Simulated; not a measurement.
# Na4O8Co2Ge2, r2SCAN: a self-consistent calculation at fixed positions

Program: an electronic-structure code (development build), plane waves with its own PAW datasets. The cell is strained, with displaced atoms. It was generated, and needn't be a real material.

## Input

Lengths are in Å, energies in eV and positions fractional. Keys for the starting density, mixing and convergence are left out.

```yaml
crystal:
  lattice:
    - [5.173795, -0.006865, 0.005209]
    - [-0.01024, 6.987463, -0.003979]
    - [0.005481, -0.003107, 5.439933]
  atoms:
    - { symbol: Na, position: [0.477, 0.263465, 0.327428] }
    - { symbol: Na, position: [0.978962, 0.749096, 0.682438] }
    - { symbol: O, position: [0.915569, 0.204922, 0.390655] }
    - { symbol: O, position: [0.425965, 0.705878, 0.601743] }
    - { symbol: O, position: [0.406278, 0.560987, 0.145689] }
    - { symbol: O, position: [0.916113, 0.044612, 0.849571] }
    - { symbol: O, position: [0.4068, 0.932846, 0.207074] }
    - { symbol: O, position: [0.855191, 0.447619, 0.813454] }
    - { symbol: Na, position: [0.012539, 0.485547, 0.15872] }
    - { symbol: Na, position: [0.51447, 0.992279, 0.814788] }
    - { symbol: Co, position: [0.024243, 0.999743, 0.167494] }
    - { symbol: Co, position: [0.507853, 0.503068, 0.808596] }
    - { symbol: O, position: [0.824472, 0.767006, 0.327228] }
    - { symbol: O, position: [0.334494, 0.277987, 0.712297] }
    - { symbol: Ge, position: [0.980189, 0.24117, 0.692978] }
    - { symbol: Ge, position: [0.498868, 0.741596, 0.3111] }
kpoints:
  mp_grid: { grid: [4, 3, 4], shift: [0.0, 0.0, 0.0] }
magnetization:
  spin_polarized: false
scf:
  occupations: { method: fermi_dirac }
  lower_state_search: "off"
hamiltonian:
  pseudopotentials: { kind: paw }
  xc: r2scan
basis:
  ecutwfc: 500
```

## Result

- Free energy: -29370.6497 eV per cell, -1835.6656 eV per atom (its zero depends on the PAW datasets)
- Energy extrapolated to zero smearing: -29370.3496 eV per cell
- Valence electrons: 146
- k-points at the start of the run: 26
- Spin: not polarised

Electrons near each atom are the smooth valence density's integral over a sphere (radii in Å: Na 1.40, O 0.95, Co 1.39, Ge 1.40). The spheres may overlap, only waves up to 11 Å⁻¹ are summed, and the values aren't ionic charges.

| Atom | Electrons |
|---|---|
| Na 1 | 8.45 |
| Na 2 | 8.56 |
| O 3 | 5.83 |
| O 4 | 5.92 |
| O 5 | 5.94 |
| O 6 | 5.93 |
| O 7 | 6.01 |
| O 8 | 5.87 |
| Na 9 | 8.67 |
| Na 10 | 8.58 |
| Co 11 | 16.82 |
| Co 12 | 17.38 |
| O 13 | 5.84 |
| O 14 | 5.75 |
| Ge 15 | 15.51 |
| Ge 16 | 17.14 |

Long-wave Fourier components of the smooth valence density, as the integral over the cell of the density times exp(-iG·r), in electrons:

| h k l | d, Å | Re | Im |
|---|---|---|---|
| 0 1 0 | 6.987 | -1.03 | 1.21 |
| 0 0 1 | 5.440 | 2.27 | 1.91 |
| 1 0 0 | 5.174 | -1.76 | 1.36 |
| 0 1 -1 | 4.295 | -15.6 | 14.4 |
| 0 1 1 | 4.290 | 16.6 | -16.7 |
| 1 -1 0 | 4.164 | 20.5 | 18.0 |
| 1 1 0 | 4.152 | 19.1 | -18.1 |
| 1 0 1 | 3.753 | -2.65 | -2.87 |
| 1 0 -1 | 3.745 | 9.39 | -0.94 |
| 0 2 0 | 3.494 | 3.50 | -1.49 |
| 1 -1 1 | 3.310 | 4.00 | -3.53 |
| 1 -1 -1 | 3.303 | 1.54 | -5.06 |
| 1 1 1 | 3.302 | 4.06 | 3.54 |
| 1 1 -1 | 3.299 | 8.06 | -0.18 |

This state isn't known to be the ground state. Spin polarisation was switched off, and a magnetic state may lie much lower.
